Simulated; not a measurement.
# NdCu5, ωPBEh: a self-consistent calculation at fixed positions

Program: an electronic-structure code (development build), plane waves with its own PAW datasets. The cell is a known structure type with other elements put in, at an estimated volume. It was generated, and needn't be a real material.

## Input

Lengths are in Å, energies in eV and positions fractional. Keys for the starting density, mixing and convergence are left out.

```yaml
crystal:
  lattice:
    - [2.55239777, 4.42088161, 0.0]
    - [-2.55239777, 4.42088161, 0.0]
    - [0.0, 0.0, 4.1006249]
  atoms:
    - { symbol: Nd, position: [0.0, 0.0, 0.0], spin: 3.0 }
    - { symbol: Cu, position: [0.5, 0.5, 0.5], spin: 1.0 }
    - { symbol: Cu, position: [0.5, 0.0, 0.5], spin: 1.0 }
    - { symbol: Cu, position: [0.0, 0.5, 0.5], spin: 1.0 }
    - { symbol: Cu, position: [0.3333, 0.3334, 0.0], spin: 1.0 }
    - { symbol: Cu, position: [0.6666, 0.6667, 0.0], spin: 1.0 }
kpoints:
  mp_grid: { grid: [4, 4, 5], shift: [0, 0, 0] }
magnetization:
  spin_polarized: true
scf:
  occupations: { method: fermi_dirac }
hamiltonian:
  pseudopotentials: { kind: paw }
  xc: wpbeh
basis:
  ecutwfc: 420
```

## Result

- Free energy: -40451.8305 eV per cell, -6741.9717 eV per atom (its zero depends on the PAW datasets)
- Energy extrapolated to zero smearing: -40451.7782 eV per cell
- Valence electrons: 109
- k-points at the start of the run: 21
- Spin: collinear
- Total spin moment of the cell: about 3.9 μB

Electrons near each atom are the smooth valence density's integral over a sphere (radii in Å: Nd 1.40, Cu 1.40). The spheres may overlap, only waves up to 11 Å⁻¹ are summed, and the values aren't ionic charges. The spin moments are the program's own, from other spheres that don't overlap.

| Atom | Electrons | Spin moment, μB |
|---|---|---|
| Nd 1 | 11.49 | 3.14 |
| Cu 2 | 18.75 | 0.06 |
| Cu 3 | 18.75 | 0.06 |
| Cu 4 | 18.75 | 0.06 |
| Cu 5 | 18.72 | 0.03 |
| Cu 6 | 18.72 | 0.03 |

Long-wave Fourier components of the smooth valence density, as its integral over the cell times exp(-iG·r), in electrons:

| h k l | d, Å | Re | Im |
|---|---|---|---|
| 0 1 0 | 4.421 | -24.0 | 0.01 |
| 1 0 0 | 4.421 | -24.0 | -0.01 |
| 1 1 0 | 4.421 | -24.0 | 0.00 |
| 0 0 1 | 4.101 | -7.42 | 0.00 |
| 0 1 1 | 3.006 | 6.49 | 0.00 |
| 0 1 -1 | 3.006 | 6.49 | 0.00 |
| 1 0 1 | 3.006 | 6.49 | 0.00 |
| 1 0 -1 | 3.006 | 6.49 | 0.00 |
| 1 1 1 | 3.006 | 6.50 | 0.00 |
| 1 1 -1 | 3.006 | 6.50 | 0.00 |
| 1 -1 0 | 2.552 | 18.5 | 0.02 |
| 1 2 0 | 2.552 | 18.5 | -0.01 |
| 2 1 0 | 2.552 | 18.5 | 0.01 |
| 0 2 0 | 2.210 | 28.5 | 0.01 |

This state isn't known to be the ground state. A hybrid can settle in a wrong state on a partly filled d or f shell, so these values are doubtful.
